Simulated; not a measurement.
# Eu3O6, r2SCAN: a self-consistent calculation at fixed positions

Program: an electronic-structure code (development build), plane waves with its own PAW datasets. The cell is a crystal's, with a point defect. It was generated, and needn't be a real material.

## Input

Lengths are in Å, energies in eV and positions fractional. Keys for the starting density, mixing and convergence are left out.

```yaml
crystal:
  lattice:
    - [3.754609, -0.002788, -0.025054]
    - [-0.094563, 5.669958, 0.007637]
    - [-1.653402, -0.119968, 6.972498]
  atoms:
    - { symbol: Eu, position: [0.376267, 0.488085, 0.24003] }
    - { symbol: Eu, position: [0.615906, 0.522709, 0.774246] }
    - { symbol: O, position: [0.14153, 0.305332, 0.8631] }
    - { symbol: O, position: [0.854625, 0.71148, 0.134775] }
    - { symbol: O, position: [0.500269, 0.750832, 0.474836] }
    - { symbol: O, position: [0.500687, 0.260947, 0.515356] }
    - { symbol: O, position: [0.15648, 0.788889, 0.795314] }
    - { symbol: O, position: [0.873262, 0.226438, 0.182439] }
    - { symbol: Eu, position: [0.962518, 0.032422, 0.477967] }
kpoints:
  mp_grid: { grid: [5, 3, 3], shift: [0.0, 0.5, 0.0] }
magnetization:
  spin_polarized: false
scf:
  occupations: { method: fermi_dirac }
  lower_state_search: standard
hamiltonian:
  pseudopotentials: { kind: paw }
  xc: r2scan
total_charge: 2
basis:
  ecutwfc: 500
```

## Result

- Free energy: -29750.5791 eV per cell, -3305.6199 eV per atom (its zero depends on the PAW datasets)
- Energy extrapolated to zero smearing: -29750.3319 eV per cell
- Valence electrons: 85
- k-points at the start of the run: 23
- Spin: not polarised

Electrons near each atom are the smooth valence density's integral over a sphere (radii in Å: Eu 1.40, O 0.95). The spheres may overlap, only waves up to 11 Å⁻¹ are summed, and the values aren't ionic charges.

| Atom | Electrons |
|---|---|
| Eu 1 | 14.53 |
| Eu 2 | 14.45 |
| O 3 | 5.37 |
| O 4 | 5.36 |
| O 5 | 5.56 |
| O 6 | 5.64 |
| O 7 | 5.32 |
| O 8 | 5.39 |
| Eu 9 | 14.43 |

Long-wave Fourier components of the smooth valence density, as its integral over the cell times exp(-iG·r), in electrons:

| h k l | d, Å | Re | Im |
|---|---|---|---|
| 0 0 1 | 6.962 | -11.2 | -2.21 |
| 0 1 0 | 5.669 | -15.2 | -1.79 |
| 0 1 -1 | 4.431 | -11.7 | 3.55 |
| 0 1 1 | 4.362 | -19.0 | 0.78 |
| 1 0 0 | 3.647 | -3.18 | 1.71 |
| 1 0 -1 | 3.601 | 5.48 | 0.34 |
| 0 0 2 | 3.481 | -9.49 | 4.35 |
| 1 -1 0 | 3.096 | 23.9 | 5.66 |
| 1 -1 -1 | 3.056 | -19.9 | -2.33 |
| 1 1 0 | 3.038 | 21.8 | -0.58 |
| 1 1 -1 | 3.023 | -23.0 | -0.52 |
| 0 1 -2 | 2.988 | 25.4 | -3.77 |
| 1 0 1 | 2.955 | 2.99 | -2.95 |
| 0 1 2 | 2.945 | 26.3 | -2.51 |

This state isn't known to be the ground state.
